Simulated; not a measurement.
# Ag2InSc, r2SCAN: a self-consistent calculation at fixed positions

Program: an electronic-structure code (development build), plane waves with its own PAW datasets. The cell is a crystal's, with a point defect. It was generated, and needn't be a real material.

## Input

Lengths are in Å, energies in eV and positions fractional. Keys for the starting density, mixing and convergence are left out.

```yaml
crystal:
  lattice:
    - [-0.03971, 3.439665, 3.398434]
    - [3.380437, -0.036939, 3.395663]
    - [3.363767, 3.420224, -0.020269]
  atoms:
    - { symbol: Ag, position: [0.494143, 0.519792, 0.473191] }
    - { symbol: In, position: [0.962716, 0.004268, 0.012625] }
    - { symbol: Ag, position: [0.260531, 0.249937, 0.259774] }
    - { symbol: Sc, position: [0.744126, 0.722882, 0.720114] }
kpoints:
  mp_grid: { grid: [5, 5, 5], shift: [0.0, 0.0, 0.0] }
magnetization:
  spin_polarized: false
scf:
  occupations: { method: tetrahedron }
  lower_state_search: "off"
hamiltonian:
  pseudopotentials: { kind: paw }
  xc: r2scan
basis:
  ecutwfc: 500
```

## Result

- Free energy: -22961.0725 eV per cell, -5740.2681 eV per atom (its zero depends on the PAW datasets)
- Valence electrons: 62
- k-points at the start of the run: 63
- Spin: not polarised

Electrons near each atom are the smooth valence density's integral over a sphere (radii in Å: Ag 1.40, In 1.40, Sc 1.40). The spheres may overlap, only waves up to 11 Å⁻¹ are summed, and the values aren't ionic charges.

| Atom | Electrons |
|---|---|
| Ag 1 | 18.12 |
| In 2 | 11.60 |
| Ag 3 | 18.10 |
| Sc 4 | 9.48 |

Long-wave Fourier components of the smooth valence density, as the integral over the cell of the density times exp(-iG·r), in electrons:

| h k l | d, Å | Re | Im |
|---|---|---|---|
| 1 0 0 | 3.968 | -7.09 | -5.60 |
| 0 1 0 | 3.963 | -6.79 | -5.75 |
| 0 0 1 | 3.938 | -7.75 | -10.6 |
| 1 1 1 | 3.907 | -0.75 | 7.67 |
| 1 0 1 | 3.448 | 1.39 | 4.33 |
| 1 1 0 | 3.407 | 1.44 | -0.01 |
| 0 1 1 | 3.392 | 1.91 | -1.91 |
| 1 -1 0 | 2.438 | 31.9 | 1.88 |
| 0 1 -1 | 2.430 | 31.7 | -2.16 |
| 2 1 1 | 2.417 | 30.9 | 3.49 |
| 1 0 -1 | 2.412 | 31.5 | -0.33 |
| 1 1 2 | 2.398 | 30.4 | 3.67 |
| 1 2 1 | 2.396 | 30.8 | 1.54 |
| 1 -1 1 | 2.085 | -4.81 | -6.35 |

This state isn't known to be the ground state.
